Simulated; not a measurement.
# Br2B2Ru6, r2SCAN: a self-consistent calculation at fixed positions

Program: an electronic-structure code (development build), plane waves with its own PAW datasets. The cell is a known structure type with other elements put in, at an estimated volume. It was generated, and needn't be a real material.

## Input

Lengths are in Å, energies in eV and positions fractional. Keys for the starting density, mixing and convergence are left out.

```yaml
crystal:
  lattice:
    - [5.782526, 0.0, 0.0]
    - [-2.891263, 5.007819, 0.0]
    - [0.0, -3.338542, 6.036704]
  atoms:
    - { symbol: Br, position: [0.0, 0.0, 0.0] }
    - { symbol: Br, position: [0.5, 0.0, 0.5] }
    - { symbol: B, position: [0.25, 0.5, 0.75] }
    - { symbol: B, position: [0.75, 0.5, 0.25] }
    - { symbol: Ru, position: [0.54838, 0.5, 0.75] }
    - { symbol: Ru, position: [0.25, 0.79838, 0.75] }
    - { symbol: Ru, position: [0.95162, 0.20162, 0.75] }
    - { symbol: Ru, position: [0.45162, 0.5, 0.25] }
    - { symbol: Ru, position: [0.75, 0.20162, 0.25] }
    - { symbol: Ru, position: [0.04838, 0.79838, 0.25] }
kpoints:
  mp_grid: { grid: [4, 4, 3], shift: [0.0, 0.5, 0.0] }
magnetization:
  spin_polarized: false
scf:
  occupations: { method: fermi_dirac, width: 0.0433 }
  lower_state_search: "off"
hamiltonian:
  pseudopotentials: { kind: paw }
  xc: r2scan
basis:
  ecutwfc: 500
```

## Result

- Free energy: -41226.8231 eV per cell, -4122.6823 eV per atom (its zero depends on the PAW datasets)
- Energy extrapolated to zero smearing: -41226.7847 eV per cell
- Valence electrons: 116
- k-points at the start of the run: 16
- Spin: not polarised

Electrons near each atom are the smooth valence density's integral over a sphere (radii in Å: Br 1.40, B 1.15, Ru 1.40). The spheres may overlap, only waves up to 11 Å⁻¹ are summed, and the values aren't ionic charges.

| Atom | Electrons |
|---|---|
| Br 1 | 6.48 |
| Br 2 | 6.48 |
| B 3 | 4.99 |
| B 4 | 4.99 |
| Ru 5 | 15.35 |
| Ru 6 | 15.35 |
| Ru 7 | 15.35 |
| Ru 8 | 15.35 |
| Ru 9 | 15.35 |
| Ru 10 | 15.35 |

Long-wave Fourier components of the smooth valence density, as its integral over the cell times exp(-iG·r), in electrons:

| h k l | d, Å | Re | Im |
|---|---|---|---|
| 1 0 -1 | 4.382 | -5.66 | 0.00 |
| 1 -1 1 | 4.382 | -5.66 | 0.00 |
| 0 1 0 | 4.382 | -5.67 | 0.00 |
| 0 1 -2 | 3.358 | 18.6 | 0.00 |
| 1 0 1 | 3.358 | 18.6 | 0.00 |
| 1 -1 -1 | 3.358 | 18.6 | 0.00 |
| 0 0 2 | 3.018 | -55.7 | 0.00 |
| 2 -1 0 | 2.891 | -18.6 | 0.00 |
| 1 1 -1 | 2.891 | -18.6 | 0.00 |
| 1 -2 1 | 2.891 | -18.6 | 0.00 |
| 2 -1 1 | 2.608 | -41.6 | 0.00 |
| 2 -1 -1 | 2.608 | 41.6 | 0.00 |
| 1 1 -2 | 2.608 | -41.6 | 0.00 |
| 1 -2 2 | 2.608 | 41.6 | 0.00 |

This state isn't known to be the ground state.
